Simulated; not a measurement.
# HfSn2Ag2, PBE: a self-consistent calculation at fixed positions

Program: an electronic-structure code (development build), plane waves with its own PAW datasets. The cell is a known structure type with other elements put in, at an estimated volume. It was generated, and needn't be a real material.

## Input

Lengths are in Å, energies in eV and positions fractional. Keys for the starting density, mixing and convergence are left out.

```yaml
crystal:
  lattice:
    - [0.0, 4.544883, 0.0]
    - [4.544883, 0.0, 0.0]
    - [2.272441, 2.272441, -5.707867]
  atoms:
    - { symbol: Hf, position: [0.0, 0.0, 0.0] }
    - { symbol: Sn, position: [0.381, 0.381, 0.238] }
    - { symbol: Sn, position: [0.619, 0.619, 0.762] }
    - { symbol: Ag, position: [0.75, 0.25, 0.5] }
    - { symbol: Ag, position: [0.25, 0.75, 0.5] }
kpoints:
  mp_grid: { grid: [4, 4, 3], shift: [0.5, 0.5, 0.0] }
magnetization:
  spin_polarized: false
scf:
  occupations: { method: fermi_dirac, width: 0.1017 }
  lower_state_search: "off"
hamiltonian:
  pseudopotentials: { kind: paw }
  xc: pbe
basis:
  ecutwfc: 420
```

## Result

- Free energy: -42949.3006 eV per cell, -8589.8601 eV per atom (its zero depends on the PAW datasets)
- Energy extrapolated to zero smearing: -42949.2529 eV per cell
- Valence electrons: 92
- k-points at the start of the run: 16
- Spin: not polarised

Electrons near each atom are the smooth valence density's integral over a sphere (radii in Å: Hf 1.40, Sn 1.40, Ag 1.40). The spheres may overlap, only waves up to 11 Å⁻¹ are summed, and the values aren't ionic charges.

| Atom | Electrons |
|---|---|
| Hf 1 | 23.53 |
| Sn 2 | 12.38 |
| Sn 3 | 12.38 |
| Ag 4 | 18.16 |
| Ag 5 | 18.16 |

Long-wave Fourier components of the smooth valence density, as its integral over the cell times exp(-iG·r), in electrons:

| h k l | d, Å | Re | Im |
|---|---|---|---|
| 0 0 1 | 5.708 | -9.10 | 0.00 |
| 0 1 0 | 4.223 | 5.43 | 0.00 |
| 0 1 1 | 4.223 | 5.44 | 0.00 |
| 1 0 0 | 4.223 | 5.43 | 0.00 |
| 1 0 1 | 4.223 | 5.44 | 0.00 |
| 1 1 1 | 3.214 | 8.71 | 0.00 |
| 1 -1 0 | 3.214 | 8.72 | 0.00 |
| 0 1 2 | 2.918 | 26.8 | 0.00 |
| 0 1 -1 | 2.918 | 26.8 | 0.00 |
| 1 0 2 | 2.918 | 26.8 | 0.00 |
| 1 0 -1 | 2.918 | 26.8 | 0.00 |
| 0 0 2 | 2.854 | 25.5 | 0.00 |
| 1 1 0 | 2.800 | 41.5 | 0.00 |
| 1 1 2 | 2.800 | 41.4 | 0.00 |

This state isn't known to be the ground state.
